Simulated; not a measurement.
# Pb3Th, revPBE with spin-orbit coupling: a self-consistent calculation at fixed positions

Program: an electronic-structure code (development build), plane waves with its own PAW datasets. The cell is strained, with displaced atoms. It was generated, and needn't be a real material.

## Input

Lengths are in Å, energies in eV and positions fractional. Keys for the starting density, mixing and convergence are left out.

```yaml
crystal:
  lattice:
    - [4.909096, -0.061307, -0.066171]
    - [-0.061307, 4.777943, -0.037665]
    - [-0.066171, -0.037665, 4.799929]
  atoms:
    - { symbol: Pb, position: [0.977714, 0.493192, 0.471716] }
    - { symbol: Pb, position: [0.435349, 0.981443, 0.505719] }
    - { symbol: Pb, position: [0.459281, 0.493826, 0.030688] }
    - { symbol: Th, position: [0.055917, 0.035971, 0.006288] }
kpoints:
  mp_grid: { grid: [4, 4, 4], shift: [0.0, 0.0, 0.0] }
magnetization:
  noncollinear: true
  spin_orbit: true
scf:
  occupations: { method: methfessel_paxton, width: 0.2229 }
hamiltonian:
  pseudopotentials: { kind: paw_fr }
  xc: revpbe
basis:
  ecutwfc: 420
```

## Result

- Free energy: -49187.1289 eV per cell, -12296.7822 eV per atom (its zero depends on the PAW datasets)
- Energy extrapolated to zero smearing: -49187.1263 eV per cell
- Valence electrons: 54
- k-points at the start of the run: 36
- Spin: spinor wavefunctions, with every site's spin moment under 0.01 μB

Electrons near each atom are the smooth valence density's integral over a sphere (radii in Å: Pb 1.40, Th 1.40). The spheres may overlap, only waves up to 11 Å⁻¹ are summed, and the values aren't ionic charges.

| Atom | Electrons |
|---|---|
| Pb 1 | 12.18 |
| Pb 2 | 12.22 |
| Pb 3 | 12.22 |
| Th 4 | 8.62 |

Long-wave Fourier components of the smooth valence density, as its integral over the cell times exp(-iG·r), in electrons:

| h k l | d, Å | Re | Im |
|---|---|---|---|
| 1 0 0 | 4.907 | -2.59 | -8.15 |
| 0 0 1 | 4.798 | -3.31 | -3.85 |
| 0 1 0 | 4.776 | -3.53 | -1.31 |
| 1 0 -1 | 3.479 | -3.95 | -1.31 |
| 1 -1 0 | 3.467 | -3.56 | -2.13 |
| 0 1 -1 | 3.413 | -3.57 | -5.27 |
| 1 0 1 | 3.384 | -4.31 | -2.04 |
| 1 1 0 | 3.379 | -3.72 | -5.97 |
| 0 1 1 | 3.358 | -4.05 | 1.17 |
| 1 -1 -1 | 2.821 | 23.3 | 4.18 |
| 1 1 -1 | 2.803 | 21.8 | 5.26 |
| 1 -1 1 | 2.800 | 23.6 | 3.23 |
| 1 1 1 | 2.724 | 21.3 | 4.40 |
| 2 0 0 | 2.453 | 16.5 | 7.21 |

This state isn't known to be the ground state.
